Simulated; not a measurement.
# Re2O4, PBEsol: a self-consistent calculation at fixed positions

Program: an electronic-structure code (development build), plane waves with its own PAW datasets. The cell is a known structure type with other elements put in, at an estimated volume. It was generated, and needn't be a real material.

## Input

Lengths are in Å, energies in eV and positions fractional. Keys for the starting density, mixing and convergence are left out.

```yaml
crystal:
  lattice:
    - [4.701312, 0.0, 0.0]
    - [0.0, 4.701312, 0.0]
    - [0.0, 0.0, 3.09041533]
  atoms:
    - { symbol: Re, position: [0.0, 0.0, 0.0], spin: 3.0 }
    - { symbol: Re, position: [0.5, 0.5, 0.5], spin: -3.0 }
    - { symbol: O, position: [0.304, 0.304, 0.0] }
    - { symbol: O, position: [0.696, 0.696, 0.0] }
    - { symbol: O, position: [0.804, 0.196, 0.5] }
    - { symbol: O, position: [0.196, 0.804, 0.5] }
kpoints:
  mp_grid: { grid: [4, 4, 6], shift: [0.0, 0.0, 0.0] }
magnetization:
  spin_polarized: true
scf:
  occupations: { method: fermi_dirac, width: 0.0119 }
hamiltonian:
  pseudopotentials: { kind: paw }
  xc: pbesol
basis:
  ecutwfc: 420
```

## Result

- Free energy: -23715.1975 eV per cell, -3952.5329 eV per atom (its zero depends on the PAW datasets)
- Energy extrapolated to zero smearing: -23715.1962 eV per cell
- Valence electrons: 54
- k-points at the start of the run: 28
- Spin: collinear
- Total spin moment of the cell: about 0.0 μB

Electrons near each atom are the smooth valence density's integral over a sphere (radii in Å: Re 1.40, O 0.95). The spheres may overlap, only waves up to 11 Å⁻¹ are summed, and the values aren't ionic charges. The spin moments are the program's own, from other spheres that don't overlap.

| Atom | Electrons | Spin moment, μB |
|---|---|---|
| Re 1 | 14.07 | 0.80 |
| Re 2 | 14.07 | -0.80 |
| O 3 | 5.75 | -0.04 |
| O 4 | 5.75 | -0.04 |
| O 5 | 5.75 | 0.04 |
| O 6 | 5.75 | 0.04 |

Long-wave Fourier components of the smooth valence density, as its integral over the cell times exp(-iG·r), in electrons:

| h k l | d, Å | Re | Im |
|---|---|---|---|
| 1 1 0 | 3.324 | 19.9 | 0.00 |
| 1 -1 0 | 3.324 | 19.9 | 0.00 |
| 0 1 1 | 2.582 | 8.43 | 0.00 |
| 0 1 -1 | 2.582 | 8.43 | 0.00 |
| 1 0 1 | 2.582 | 8.43 | 0.00 |
| 1 0 -1 | 2.582 | 8.43 | 0.00 |
| 0 2 0 | 2.351 | 0.83 | 0.00 |
| 2 0 0 | 2.351 | 0.83 | 0.00 |
| 1 1 1 | 2.263 | -12.3 | 0.00 |
| 1 1 -1 | 2.263 | -12.3 | 0.00 |
| 1 -1 1 | 2.263 | 12.3 | 0.00 |
| 1 -1 -1 | 2.263 | 12.3 | 0.00 |
| 1 2 0 | 2.103 | 7.62 | 0.00 |
| 1 -2 0 | 2.103 | -7.62 | 0.00 |

This state isn't known to be the ground state.
